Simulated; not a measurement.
# Ce4P4, PBE: a self-consistent calculation at fixed positions

Program: an electronic-structure code (development build), plane waves with its own PAW datasets. The cell is strained, with displaced atoms. It was generated, and needn't be a real material.

## Input

Lengths are in Å, energies in eV and positions fractional. Keys for the starting density, mixing and convergence are left out.

```yaml
crystal:
  lattice:
    - [-2.866238, 5.98517, 3.002342]
    - [2.882992, -2.992246, 6.020758]
    - [2.96328, 3.047392, -0.012571]
  atoms:
    - { symbol: Ce, position: [0.997752, 0.008328, 0.002658] }
    - { symbol: Ce, position: [0.012997, 0.482138, 0.552316] }
    - { symbol: Ce, position: [0.437117, 0.722313, 0.773265] }
    - { symbol: Ce, position: [0.556477, 0.276344, 0.206919] }
    - { symbol: P, position: [0.276145, 0.388174, 0.858176] }
    - { symbol: P, position: [0.244351, 0.883313, 0.346291] }
    - { symbol: P, position: [0.731348, 0.141709, 0.557297] }
    - { symbol: P, position: [0.739925, 0.604402, 0.097087] }
kpoints:
  mp_grid: { grid: [3, 3, 5], shift: [0.0, 0.0, 0.0] }
magnetization:
  spin_polarized: false
scf:
  occupations: { method: fermi_dirac }
  lower_state_search: "off"
hamiltonian:
  pseudopotentials: { kind: paw }
  xc: pbe
basis:
  ecutwfc: 420
```

## Result

- Free energy: -29334.8858 eV per cell, -3666.8607 eV per atom (its zero depends on the PAW datasets)
- Energy extrapolated to zero smearing: -29334.4622 eV per cell
- Valence electrons: 68
- k-points at the start of the run: 23
- Spin: not polarised

Electrons near each atom are the smooth valence density's integral over a sphere (radii in Å: Ce 1.40, P 1.39). The spheres may overlap, only waves up to 11 Å⁻¹ are summed, and the values aren't ionic charges.

| Atom | Electrons |
|---|---|
| Ce 1 | 9.26 |
| Ce 2 | 9.30 |
| Ce 3 | 9.38 |
| Ce 4 | 9.46 |
| P 5 | 4.66 |
| P 6 | 4.52 |
| P 7 | 4.65 |
| P 8 | 4.57 |

Long-wave Fourier components of the smooth valence density, as the integral over the cell of the density times exp(-iG·r), in electrons:

| h k l | d, Å | Re | Im |
|---|---|---|---|
| 0 1 0 | 7.228 | -4.15 | -2.28 |
| 1 0 0 | 6.835 | -0.02 | -1.00 |
| 1 -1 0 | 5.396 | -3.67 | 0.84 |
| 1 1 0 | 4.625 | 9.22 | -0.25 |
| 1 0 1 | 4.080 | 3.19 | 1.93 |
| 0 0 1 | 4.035 | 3.02 | 1.43 |
| 1 -1 1 | 3.653 | 0.31 | -3.21 |
| 0 2 0 | 3.614 | 1.39 | 0.72 |
| 0 1 1 | 3.566 | -1.39 | -2.70 |
| 0 1 -1 | 3.481 | 12.0 | 4.08 |
| 1 1 1 | 3.462 | 12.4 | -3.10 |
| 1 -2 0 | 3.418 | 12.6 | -1.56 |
| 2 0 0 | 3.417 | 9.82 | -0.68 |
| 2 -1 0 | 3.290 | 6.08 | 1.07 |

This state isn't known to be the ground state. Spin polarisation was switched off, and a magnetic state may lie much lower.
